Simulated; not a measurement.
# C4Mo8, a composed functional: a self-consistent calculation at fixed positions

Program: an electronic-structure code (development build), plane waves with its own PAW datasets. The cell is a slab in vacuum. It was generated, and needn't be a real material.

## Input

Lengths are in Å, energies in eV and positions fractional. Keys for the starting density, mixing and convergence are left out.

```yaml
crystal:
  lattice:
    - [4.751373, 0.0, 0.0]
    - [-0.00783, 5.948515, 0.0]
    - [0.0, 0.0, 15.382442]
  atoms:
    - { symbol: C, position: [0.025357, 0.368168, 0.303739] }
    - { symbol: C, position: [0.511568, 0.11694, 0.136681] }
    - { symbol: C, position: [0.004575, 0.621912, 0.138415] }
    - { symbol: C, position: [0.511956, 0.865075, 0.306044] }
    - { symbol: Mo, position: [0.258794, 0.11851, 0.248911] }
    - { symbol: Mo, position: [0.26132, 0.374163, 0.081435] }
    - { symbol: Mo, position: [0.754316, 0.373882, 0.192858] }
    - { symbol: Mo, position: [0.760841, 0.121805, 0.025408] }
    - { symbol: Mo, position: [0.766962, 0.874248, 0.194476] }
    - { symbol: Mo, position: [0.748691, 0.624217, 0.026259] }
    - { symbol: Mo, position: [0.266026, 0.618014, 0.251273] }
    - { symbol: Mo, position: [0.252722, 0.868244, 0.083059] }
kpoints:
  mp_grid: { grid: [4, 3, 1], shift: [0.0, 0.0, 0.0] }
magnetization:
  spin_polarized: false
scf:
  occupations: { method: fermi_dirac }
  lower_state_search: "off"
hamiltonian:
  pseudopotentials: { kind: paw }
  xc: { exchange: r2scan, correlation: pbe }
basis:
  ecutwfc: 500
```

## Result

- Free energy: -40731.2508 eV per cell, -3394.2709 eV per atom (its zero depends on the PAW datasets)
- Energy extrapolated to zero smearing: -40731.0881 eV per cell
- Valence electrons: 128
- k-points at the start of the run: 7
- Spin: not polarised

Electrons near each atom are the smooth valence density's integral over a sphere (radii in Å: C 1.06, Mo 1.40). The spheres may overlap, only waves up to 11 Å⁻¹ are summed, and the values aren't ionic charges.

| Atom | Electrons |
|---|---|
| C 1 | 3.78 |
| C 2 | 4.31 |
| C 3 | 4.33 |
| C 4 | 3.73 |
| Mo 5 | 12.88 |
| Mo 6 | 12.74 |
| Mo 7 | 12.92 |
| Mo 8 | 12.51 |
| Mo 9 | 12.96 |
| Mo 10 | 12.51 |
| Mo 11 | 12.89 |
| Mo 12 | 12.80 |

Long-wave Fourier components of the smooth valence density, as its integral over the cell times exp(-iG·r), in electrons:

| h k l | d, Å | Re | Im |
|---|---|---|---|
| 0 0 1 | 15.382 | 62.4 | -84.1 |
| 0 0 2 | 7.691 | -14.3 | -48.7 |
| 0 1 0 | 5.949 | -0.18 | 0.51 |
| 0 1 1 | 5.548 | 0.29 | 0.22 |
| 0 1 -1 | 5.548 | -0.45 | 0.02 |
| 0 0 3 | 5.128 | 0.73 | -0.10 |
| 1 0 0 | 4.751 | -0.57 | -0.23 |
| 0 1 2 | 4.705 | -0.04 | 0.00 |
| 0 1 -2 | 4.705 | -0.20 | -0.04 |
| 1 0 1 | 4.540 | -7.86 | 10.3 |
| 1 0 -1 | 4.540 | 8.49 | 9.00 |
| 1 0 2 | 4.042 | 3.09 | 12.9 |
| 1 0 -2 | 4.042 | -2.03 | 13.7 |
| 0 1 3 | 3.884 | -0.02 | 0.50 |

This state isn't known to be the ground state.
